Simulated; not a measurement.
# ZnBr2, r2SCAN0: a self-consistent calculation at fixed positions

Program: an electronic-structure code (development build), plane waves with its own PAW datasets. The cell matches entry 9009135 of the Crystallography Open Database, at 0.998 times its volume per atom.

## Input

Lengths are in Å, energies in eV and positions fractional. Keys for the starting density, mixing and convergence are left out.

```yaml
crystal:
  lattice:
    - [3.917145, 0.0, 0.0]
    - [-1.958572, 3.392347, 0.0]
    - [0.0, -2.261561, 6.238782]
  atoms:
    - { symbol: Zn, position: [0.0, 0.0, 0.0] }
    - { symbol: Br, position: [0.25, 0.5, 0.75] }
    - { symbol: Br, position: [0.75, 0.5, 0.25] }
kpoints:
  mp_grid: { grid: [3, 4, 2], shift: [0, 0, 0] }
magnetization:
  spin_polarized: false
scf:
  occupations: { method: gaussian, width: 0.0496 }
hamiltonian:
  pseudopotentials: { kind: paw }
  xc: r2scan0
basis:
  ecutwfc: 500
```

## Result

The hybrid ran on the mesh above. Its free energy and density were then corrected to a 5×6×3 mesh, by adding the change that an r2SCAN run showed between the two meshes.

- Free energy: -8911.7185 eV per cell, -2970.5728 eV per atom (its zero depends on the PAW datasets)
- Valence electrons: 26
- k-points at the start of the run: 14
- Spin: not polarised

Electrons near each atom are the smooth valence density's integral over a sphere (radii in Å: Zn 1.40, Br 1.40). The spheres may overlap, only waves up to 11 Å⁻¹ are summed, and the values aren't ionic charges.

| Atom | Electrons |
|---|---|
| Zn 1 | 10.75 |
| Br 2 | 6.05 |
| Br 3 | 6.05 |

Long-wave Fourier components of the smooth valence density, as its integral over the cell times exp(-iG·r), in electrons:

| h k l | d, Å | Re | Im |
|---|---|---|---|
| 0 0 1 | 6.239 | 10.7 | 0.00 |
| 0 1 -1 | 3.338 | 8.76 | 0.00 |
| 1 0 0 | 3.338 | 8.76 | 0.00 |
| 1 -1 0 | 3.338 | 8.76 | 0.00 |
| 0 1 0 | 3.189 | 2.24 | 0.00 |
| 1 -1 1 | 3.189 | 2.24 | 0.00 |
| 1 0 -1 | 3.189 | 2.24 | 0.00 |
| 0 0 2 | 3.119 | 2.44 | 0.00 |
| 0 1 -2 | 2.747 | 12.7 | 0.00 |
| 1 0 1 | 2.747 | 12.7 | 0.00 |
| 1 -1 -1 | 2.747 | 12.7 | 0.00 |
| 0 1 1 | 2.514 | 7.49 | 0.00 |
| 1 0 -2 | 2.514 | 7.49 | 0.00 |
| 1 -1 2 | 2.514 | 7.49 | 0.00 |

This state isn't known to be the ground state.
